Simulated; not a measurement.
# Mo6S8, PBE: a self-consistent calculation at fixed positions

Program: an electronic-structure code (development build), plane waves with its own PAW datasets. The cell matches entry 1539033 of the Crystallography Open Database, at 1.022 times its volume per atom.

## Input

Lengths are in Å, energies in eV and positions fractional. Keys for the starting density, mixing and convergence are left out.

```yaml
crystal:
  lattice:
    - [4.633733, 2.675286, 3.653265]
    - [-4.633733, 2.675286, 3.653265]
    - [0.0, -5.350572, 3.653265]
  atoms:
    - { symbol: Mo, position: [0.2129, 0.4055, 0.5504] }
    - { symbol: Mo, position: [0.5504, 0.2129, 0.4055] }
    - { symbol: Mo, position: [0.4055, 0.5504, 0.2129] }
    - { symbol: Mo, position: [0.7871, 0.5945, 0.4496] }
    - { symbol: Mo, position: [0.4496, 0.7871, 0.5945] }
    - { symbol: Mo, position: [0.5945, 0.4496, 0.7871] }
    - { symbol: S, position: [0.21711, 0.21711, 0.21711] }
    - { symbol: S, position: [0.78289, 0.78289, 0.78289] }
    - { symbol: S, position: [0.3869, 0.1318, 0.7368] }
    - { symbol: S, position: [0.7368, 0.3869, 0.1318] }
    - { symbol: S, position: [0.1318, 0.7368, 0.3869] }
    - { symbol: S, position: [0.6131, 0.8682, 0.2632] }
    - { symbol: S, position: [0.2632, 0.6131, 0.8682] }
    - { symbol: S, position: [0.8682, 0.2632, 0.6131] }
kpoints:
  mp_grid: { grid: [3, 3, 3], shift: [0.0, 0.0, 0.0] }
magnetization:
  spin_polarized: false
scf:
  occupations: { method: fermi_dirac }
  lower_state_search: "off"
hamiltonian:
  pseudopotentials: { kind: paw }
  xc: pbe
basis:
  ecutwfc: 420
```

## Result

- Free energy: -36962.5663 eV per cell, -2640.1833 eV per atom (its zero depends on the PAW datasets)
- Energy extrapolated to zero smearing: -36962.4243 eV per cell
- Valence electrons: 132
- k-points at the start of the run: 6
- Spin: not polarised

Electrons near each atom are the smooth valence density's integral over a sphere (radii in Å: Mo 1.40, S 1.32). The spheres may overlap, only waves up to 11 Å⁻¹ are summed, and the values aren't ionic charges.

| Atom | Electrons |
|---|---|
| Mo 1 | 12.89 |
| Mo 2 | 12.89 |
| Mo 3 | 12.89 |
| Mo 4 | 12.89 |
| Mo 5 | 12.89 |
| Mo 6 | 12.89 |
| S 7 | 5.38 |
| S 8 | 5.38 |
| S 9 | 5.52 |
| S 10 | 5.52 |
| S 11 | 5.52 |
| S 12 | 5.52 |
| S 13 | 5.52 |
| S 14 | 5.52 |

Long-wave Fourier components of the smooth valence density, as its integral over the cell times exp(-iG·r), in electrons:

| h k l | d, Å | Re | Im |
|---|---|---|---|
| 0 1 0 | 6.475 | -37.0 | 0.00 |
| 1 0 0 | 6.475 | -37.0 | 0.00 |
| 0 0 1 | 6.475 | -37.0 | 0.00 |
| 0 1 -1 | 4.634 | 6.26 | 0.00 |
| 1 0 -1 | 4.634 | 6.26 | 0.00 |
| 1 -1 0 | 4.634 | 6.26 | 0.00 |
| 0 1 1 | 4.526 | 2.23 | 0.00 |
| 1 0 1 | 4.526 | 2.23 | 0.00 |
| 1 1 0 | 4.526 | 2.23 | 0.00 |
| 1 1 -1 | 3.768 | 7.23 | 0.00 |
| 1 -1 1 | 3.768 | 7.23 | 0.00 |
| 1 -1 -1 | 3.768 | 7.23 | 0.00 |
| 1 1 1 | 3.653 | 22.0 | 0.00 |
| 0 2 0 | 3.238 | -5.97 | 0.00 |

This state isn't known to be the ground state.
